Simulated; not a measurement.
# V2B2O6, r2SCAN +U: a self-consistent calculation at fixed positions

Program: an electronic-structure code (development build), plane waves with its own PAW datasets. The cell is a known structure type with other elements put in, at an estimated volume. It was generated, and needn't be a real material.

## Input

Lengths are in Å, energies in eV and positions fractional. Keys for the starting density, mixing and convergence are left out.

```yaml
crystal:
  lattice:
    - [4.7089432, 0.0, 0.0]
    - [-2.3544716, 4.078065, 0.0]
    - [-2.3544716, 1.35935199, 5.01523887]
  atoms:
    - { symbol: V, position: [0.0, 0.0, 0.0] }
    - { symbol: V, position: [0.5, 0.5, 0.5] }
    - { symbol: B, position: [0.25, 0.75, 0.75] }
    - { symbol: B, position: [0.75, 0.25, 0.25] }
    - { symbol: O, position: [0.9701, 0.4701, 0.75] }
    - { symbol: O, position: [0.5299, 0.75, 0.75] }
    - { symbol: O, position: [0.25, 0.0299, 0.75] }
    - { symbol: O, position: [0.0299, 0.5299, 0.25] }
    - { symbol: O, position: [0.4701, 0.25, 0.25] }
    - { symbol: O, position: [0.75, 0.9701, 0.25] }
kpoints:
  mp_grid: { grid: [5, 5, 4], shift: [0.0, 0.0, 0.5] }
magnetization:
  spin_polarized: false
scf:
  occupations: { method: fermi_dirac, width: 0.0796 }
  lower_state_search: "off"
hamiltonian:
  pseudopotentials: { kind: paw }
  xc: r2scan
  hubbard:
    projectors: all-electron-ortho-atomic
    sites: [{ species: V, l: d, u_eff: 5.91 }]
basis:
  ecutwfc: 500
```

## Result

- Free energy: -9555.1722 eV per cell, -955.5172 eV per atom (its zero depends on the PAW datasets)
- Energy extrapolated to zero smearing: -9555.0925 eV per cell
- Valence electrons: 68
- k-points at the start of the run: 30
- Spin: not polarised

Electrons near each atom are the smooth valence density's integral over a sphere (radii in Å: V 1.40, B 1.15, O 0.95). The spheres may overlap, only waves up to 11 Å⁻¹ are summed, and the values aren't ionic charges.

| Atom | Electrons |
|---|---|
| V 1 | 11.98 |
| V 2 | 11.98 |
| B 3 | 6.13 |
| B 4 | 6.13 |
| O 5 | 5.98 |
| O 6 | 5.98 |
| O 7 | 5.98 |
| O 8 | 5.98 |
| O 9 | 5.98 |
| O 10 | 5.98 |

Eigenvalues of the Hubbard occupation matrices (for one spin):

- V 1 3d: 0.05 0.14 0.14 0.61 0.61
- V 2 3d: 0.05 0.14 0.14 0.61 0.61

Long-wave Fourier components of the smooth valence density, as its integral over the cell times exp(-iG·r), in electrons:

| h k l | d, Å | Re | Im |
|---|---|---|---|
| 1 -1 0 | 3.585 | 8.95 | 0.00 |
| 0 1 1 | 3.585 | 8.95 | 0.00 |
| 1 0 -1 | 3.585 | 8.95 | 0.00 |
| 0 1 -1 | 2.765 | 22.8 | 0.00 |
| 1 0 1 | 2.765 | 22.8 | 0.00 |
| 1 -1 -2 | 2.765 | 22.8 | 0.00 |
| 0 0 2 | 2.508 | -11.3 | 0.00 |
| 2 -1 -1 | 2.354 | 5.05 | 0.00 |
| 1 1 0 | 2.354 | 5.05 | 0.00 |
| 1 -2 -1 | 2.354 | 5.05 | 0.00 |
| 1 -2 0 | 2.131 | 15.5 | 0.00 |
| 1 -2 -2 | 2.131 | -15.5 | 0.00 |
| 2 -1 0 | 2.131 | -15.5 | 0.00 |
| 2 -1 -2 | 2.131 | 15.5 | 0.00 |

A later search on this cell and these settings reached a state 357 meV per atom lower, so the state above isn't the ground state.
